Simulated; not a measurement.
# Pd2Rb4Br12, r2SCAN +U: a self-consistent calculation at fixed positions

Program: an electronic-structure code (development build), plane waves with its own PAW datasets. The cell is a slab in vacuum. It was generated, and needn't be a real material.

## Input

Lengths are in Å, energies in eV and positions fractional. Keys for the starting density, mixing and convergence are left out.

```yaml
crystal:
  lattice:
    - [7.112543, 0.0, 0.0]
    - [3.549424, 6.154028, 0.0]
    - [0.0, 0.0, 21.069394]
  atoms:
    - { symbol: Pd, position: [0.314603, 0.263253, 0.231657] }
    - { symbol: Pd, position: [0.620949, 0.6306, 0.526109] }
    - { symbol: Rb, position: [0.330666, 0.281091, 0.030524] }
    - { symbol: Rb, position: [0.61324, 0.609598, 0.310497] }
    - { symbol: Rb, position: [0.987214, 0.962209, 0.185968] }
    - { symbol: Rb, position: [0.359737, 0.251191, 0.457895] }
    - { symbol: Br, position: [0.31435, 0.806188, 0.053622] }
    - { symbol: Br, position: [0.608329, 0.152233, 0.307967] }
    - { symbol: Br, position: [0.423251, 0.500977, 0.17536] }
    - { symbol: Br, position: [0.801367, 0.751889, 0.449391] }
    - { symbol: Br, position: [0.965679, 0.460947, 0.18119] }
    - { symbol: Br, position: [0.299137, 0.739312, 0.448362] }
    - { symbol: Br, position: [0.806896, 0.826497, 0.033631] }
    - { symbol: Br, position: [0.155335, 0.110275, 0.30706] }
    - { symbol: Br, position: [0.823423, 0.277613, 0.029841] }
    - { symbol: Br, position: [0.120865, 0.616266, 0.31335] }
    - { symbol: Br, position: [0.516558, 0.898567, 0.16187] }
    - { symbol: Br, position: [0.77119, 0.294642, 0.45078] }
kpoints:
  mp_grid: { grid: [3, 3, 1], shift: [0.0, 0.0, 0.0] }
magnetization:
  spin_polarized: false
scf:
  occupations: { method: fermi_dirac, width: 0.1364 }
  lower_state_search: "off"
hamiltonian:
  pseudopotentials: { kind: paw }
  xc: r2scan
  hubbard:
    projectors: all-electron-ortho-atomic
    sites: [{ species: Pd, l: d, u_eff: 2.5 }]
basis:
  ecutwfc: 500
```

## Result

- Free energy: -60609.7771 eV per cell, -3367.2098 eV per atom (its zero depends on the PAW datasets)
- Energy extrapolated to zero smearing: -60609.4047 eV per cell
- Valence electrons: 156
- k-points at the start of the run: 5
- Spin: not polarised

Electrons near each atom are the smooth valence density's integral over a sphere (radii in Å: Pd 1.40, Rb 1.40, Br 1.40). The spheres may overlap, only waves up to 11 Å⁻¹ are summed, and the values aren't ionic charges.

| Atom | Electrons |
|---|---|
| Pd 1 | 17.33 |
| Pd 2 | 17.08 |
| Rb 3 | 7.45 |
| Rb 4 | 7.47 |
| Rb 5 | 7.48 |
| Rb 6 | 7.47 |
| Br 7 | 5.91 |
| Br 8 | 6.12 |
| Br 9 | 6.09 |
| Br 10 | 6.04 |
| Br 11 | 6.11 |
| Br 12 | 6.00 |
| Br 13 | 5.90 |
| Br 14 | 6.10 |
| Br 15 | 5.89 |
| Br 16 | 5.98 |
| Br 17 | 5.98 |
| Br 18 | 6.02 |

Eigenvalues of the Hubbard occupation matrices (for one spin):

- Pd 1 4d: 0.69 0.78 0.99 0.99 0.99
- Pd 2 4d: 0.80 0.85 0.99 1.00 1.00

Long-wave Fourier components of the smooth valence density, as its integral over the cell times exp(-iG·r), in electrons:

| h k l | d, Å | Re | Im |
|---|---|---|---|
| 0 0 1 | 21.069 | -12.7 | -84.0 |
| 0 0 2 | 10.535 | 10.3 | -8.81 |
| 0 0 3 | 7.023 | -18.0 | 2.84 |
| 1 0 0 | 6.161 | -23.1 | -4.97 |
| 1 1 0 | 6.155 | -12.2 | -6.14 |
| 0 1 0 | 6.154 | -13.7 | -3.80 |
| 1 0 1 | 5.914 | -3.55 | -7.36 |
| 1 0 -1 | 5.914 | 31.3 | -19.0 |
| 1 1 1 | 5.908 | 6.90 | 26.0 |
| 1 1 -1 | 5.908 | -10.7 | 4.54 |
| 0 1 1 | 5.907 | 1.60 | -11.6 |
| 0 1 -1 | 5.907 | 29.6 | -13.8 |
| 1 0 2 | 5.318 | -11.1 | 26.0 |
| 1 0 -2 | 5.318 | -7.77 | 21.7 |

This state isn't known to be the ground state.
